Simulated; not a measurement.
# Rb2Cu2Np2S6, a composed functional: a self-consistent calculation at fixed positions

Program: an electronic-structure code (development build), plane waves with its own PAW datasets. The cell matches entry 4303823 of the Crystallography Open Database, at 1.046 times its volume per atom.

## Input

Lengths are in Å, energies in eV and positions fractional. Keys for the starting density, mixing and convergence are left out.

```yaml
crystal:
  lattice:
    - [2.01127776, 7.2955965, 0.0]
    - [2.01127776, -7.2955965, 0.0]
    - [0.0, 0.0, -10.37898719]
  atoms:
    - { symbol: Rb, position: [0.7418, 0.2582, 0.75] }
    - { symbol: Rb, position: [0.2582, 0.7418, 0.25] }
    - { symbol: Cu, position: [0.46517, 0.53483, 0.75] }
    - { symbol: Cu, position: [0.53483, 0.46517, 0.25] }
    - { symbol: Np, position: [0.0, 0.0, 0.0] }
    - { symbol: Np, position: [0.0, 0.0, 0.5] }
    - { symbol: S, position: [0.05873, 0.94127, 0.75] }
    - { symbol: S, position: [0.94127, 0.05873, 0.25] }
    - { symbol: S, position: [0.37895, 0.62105, 0.94161] }
    - { symbol: S, position: [0.62105, 0.37895, 0.44161] }
    - { symbol: S, position: [0.62105, 0.37895, 0.05839] }
    - { symbol: S, position: [0.37895, 0.62105, 0.55839] }
kpoints:
  mp_grid: { grid: [5, 5, 2], shift: [0.5, 0.5, 0.5] }
magnetization:
  spin_polarized: false
scf:
  occupations: { method: fermi_dirac }
  lower_state_search: "off"
hamiltonian:
  pseudopotentials: { kind: paw }
  xc: { exchange: { rpw86: 0.15, rpbe: 0.85 }, correlation: pbesol }
basis:
  ecutwfc: 420
```

## Result

- Free energy: -54551.5709 eV per cell, -4545.9642 eV per atom (its zero depends on the PAW datasets)
- Energy extrapolated to zero smearing: -54551.0595 eV per cell
- Valence electrons: 122
- k-points at the start of the run: 9
- Spin: not polarised

Electrons near each atom are the smooth valence density's integral over a sphere (radii in Å: Rb 1.40, Cu 1.40, Np 1.40, S 1.32). The spheres may overlap, only waves up to 11 Å⁻¹ are summed, and the values aren't ionic charges.

| Atom | Electrons |
|---|---|
| Rb 1 | 7.46 |
| Rb 2 | 7.46 |
| Cu 3 | 18.61 |
| Cu 4 | 18.61 |
| Np 5 | 12.05 |
| Np 6 | 12.05 |
| S 7 | 5.44 |
| S 8 | 5.44 |
| S 9 | 5.39 |
| S 10 | 5.39 |
| S 11 | 5.39 |
| S 12 | 5.39 |

Long-wave Fourier components of the smooth valence density, as the integral over the cell of the density times exp(-iG·r), in electrons:

| h k l | d, Å | Re | Im |
|---|---|---|---|
| 1 -1 0 | 7.296 | 51.7 | 0.00 |
| 1 -1 1 | 5.969 | -13.9 | 0.00 |
| 1 -1 -1 | 5.969 | 13.9 | 0.00 |
| 0 0 2 | 5.189 | -21.1 | 0.00 |
| 1 -1 2 | 4.229 | -4.61 | 0.00 |
| 1 -1 -2 | 4.229 | -4.61 | 0.00 |
| 0 1 0 | 3.878 | -18.3 | 0.00 |
| 1 0 0 | 3.878 | -18.3 | 0.00 |
| 2 -2 0 | 3.648 | 33.4 | 0.00 |
| 0 1 1 | 3.633 | -2.50 | 0.00 |
| 0 1 -1 | 3.633 | 2.50 | 0.00 |
| 1 0 1 | 3.633 | 2.50 | 0.00 |
| 1 0 -1 | 3.633 | -2.50 | 0.00 |
| 2 -2 1 | 3.441 | -19.5 | 0.00 |

This state isn't known to be the ground state.
